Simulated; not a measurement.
# Ba2S6Ti2, PBE: a self-consistent calculation at fixed positions

Program: an electronic-structure code (development build), plane waves with its own PAW datasets. The cell is strained, with displaced atoms. It was generated, and needn't be a real material.

## Input

Lengths are in Å, energies in eV and positions fractional. Keys for the starting density, mixing and convergence are left out.

```yaml
crystal:
  lattice:
    - [6.687642, 0.036684, -0.007906]
    - [-3.312052, 5.776907, 0.00191]
    - [-0.006759, -0.002017, 5.764844]
  atoms:
    - { symbol: Ba, position: [0.678058, 0.337572, 0.255122] }
    - { symbol: Ba, position: [0.335253, 0.668463, 0.743882] }
    - { symbol: S, position: [0.148851, 0.836981, 0.259606] }
    - { symbol: S, position: [0.339047, 0.176034, 0.738211] }
    - { symbol: S, position: [0.166703, 0.340219, 0.26222] }
    - { symbol: S, position: [0.816755, 0.153344, 0.733623] }
    - { symbol: S, position: [0.652682, 0.826402, 0.247893] }
    - { symbol: S, position: [0.833155, 0.67683, 0.745308] }
    - { symbol: Ti, position: [0.006612, 0.997048, 0.507277] }
    - { symbol: Ti, position: [0.007136, 0.000947, 0.002262] }
kpoints:
  mp_grid: { grid: [3, 3, 3], shift: [0.5, 0.5, 0.0] }
magnetization:
  spin_polarized: false
scf:
  occupations: { method: fermi_dirac }
  lower_state_search: "off"
hamiltonian:
  pseudopotentials: { kind: paw }
  xc: pbe
basis:
  ecutwfc: 420
```

## Result

- Free energy: -22327.2090 eV per cell, -2232.7209 eV per atom (its zero depends on the PAW datasets)
- Energy extrapolated to zero smearing: -22327.1674 eV per cell
- Valence electrons: 80
- k-points at the start of the run: 14
- Spin: not polarised

Electrons near each atom are the smooth valence density's integral over a sphere (radii in Å: Ba 1.40, S 1.32, Ti 1.40). The spheres may overlap, only waves up to 11 Å⁻¹ are summed, and the values aren't ionic charges.

| Atom | Electrons |
|---|---|
| Ba 1 | 7.32 |
| Ba 2 | 7.32 |
| S 3 | 5.50 |
| S 4 | 5.40 |
| S 5 | 5.37 |
| S 6 | 5.38 |
| S 7 | 5.33 |
| S 8 | 5.44 |
| Ti 9 | 11.37 |
| Ti 10 | 11.13 |

Long-wave Fourier components of the smooth valence density, as the integral over the cell of the density times exp(-iG·r), in electrons:

| h k l | d, Å | Re | Im |
|---|---|---|---|
| 1 0 0 | 5.820 | 18.0 | -0.15 |
| 0 1 0 | 5.795 | 18.2 | 0.64 |
| 1 -1 0 | 5.765 | 18.3 | -0.67 |
| 0 0 1 | 5.765 | -2.12 | 0.29 |
| 1 0 -1 | 4.101 | -2.60 | 0.92 |
| 1 0 1 | 4.091 | 2.12 | -0.38 |
| 0 1 -1 | 4.088 | 2.34 | -0.62 |
| 0 1 1 | 4.086 | -2.47 | 1.31 |
| 1 -1 -1 | 4.080 | 2.57 | -0.36 |
| 1 -1 1 | 4.073 | -2.23 | 0.66 |
| 1 1 0 | 3.361 | 17.4 | 0.00 |
| 2 -1 0 | 3.344 | 17.5 | -3.24 |
| 1 -2 0 | 3.329 | 17.4 | -1.66 |
| 2 0 0 | 2.910 | 3.68 | -1.59 |

This state isn't known to be the ground state.
